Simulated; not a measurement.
# F6YCs2Na, PBE: a self-consistent calculation at fixed positions

Program: an electronic-structure code (development build), plane waves with its own PAW datasets. The cell is strained, with displaced atoms. It was generated, and needn't be a real material.

## Input

Lengths are in Å, energies in eV and positions fractional. Keys for the starting density, mixing and convergence are left out.

```yaml
crystal:
  lattice:
    - [-0.002339, 4.568975, 4.575551]
    - [4.579786, -0.00063, 4.573842]
    - [4.596502, 4.583982, -0.017347]
  atoms:
    - { symbol: F, position: [0.791328, 0.241794, 0.220834] }
    - { symbol: F, position: [0.22442, 0.764389, 0.216616] }
    - { symbol: F, position: [0.238999, 0.730326, 0.738617] }
    - { symbol: F, position: [0.770842, 0.237986, 0.759738] }
    - { symbol: F, position: [0.293818, 0.242536, 0.728066] }
    - { symbol: F, position: [0.737536, 0.782904, 0.258832] }
    - { symbol: "Y", position: [0.012831, 0.02106, 0.938124] }
    - { symbol: Cs, position: [0.202054, 0.246967, 0.251654] }
    - { symbol: Cs, position: [0.757456, 0.739958, 0.778449] }
    - { symbol: Na, position: [0.474307, 0.52684, 0.545072] }
kpoints:
  mp_grid: { grid: [4, 4, 4], shift: [0.0, 0.5, 0.5] }
magnetization:
  spin_polarized: false
scf:
  occupations: { method: fermi_dirac }
  lower_state_search: "off"
hamiltonian:
  pseudopotentials: { kind: paw }
  xc: pbe
basis:
  ecutwfc: 420
```

## Result

- Free energy: -21541.8083 eV per cell, -2154.1808 eV per atom (its zero depends on the PAW datasets)
- Energy extrapolated to zero smearing: -21541.8083 eV per cell
- Valence electrons: 80
- k-points at the start of the run: 32
- Spin: not polarised

Electrons near each atom are the smooth valence density's integral over a sphere (radii in Å: F 0.96, Y 1.40, Cs 1.40, Na 1.40). The spheres may overlap, only waves up to 11 Å⁻¹ are summed, and the values aren't ionic charges.

| Atom | Electrons |
|---|---|
| F 1 | 6.68 |
| F 2 | 6.69 |
| F 3 | 6.75 |
| F 4 | 6.78 |
| F 5 | 6.69 |
| F 6 | 6.67 |
| Y 7 | 9.07 |
| Cs 8 | 6.71 |
| Cs 9 | 6.70 |
| Na 10 | 8.79 |

Long-wave Fourier components of the smooth valence density, as its integral over the cell times exp(-iG·r), in electrons:

| h k l | d, Å | Re | Im |
|---|---|---|---|
| 0 0 1 | 5.311 | 2.15 | 5.12 |
| 1 0 0 | 5.288 | 4.08 | -1.62 |
| 0 1 0 | 5.285 | 2.25 | 0.14 |
| 1 1 1 | 5.284 | -1.11 | 3.21 |
| 0 1 1 | 4.589 | 16.1 | -3.26 |
| 1 1 0 | 4.583 | 17.2 | -1.08 |
| 1 0 1 | 4.577 | 17.6 | -0.47 |
| 1 0 -1 | 3.250 | 7.56 | 5.25 |
| 1 1 2 | 3.246 | 6.64 | -6.49 |
| 0 1 -1 | 3.244 | 7.43 | 0.75 |
| 1 2 1 | 3.236 | 7.74 | -1.06 |
| 1 -1 0 | 3.236 | 7.48 | 4.73 |
| 2 1 1 | 3.233 | 7.75 | 2.81 |
| 0 1 2 | 2.773 | -3.76 | 7.35 |

This state isn't known to be the ground state.
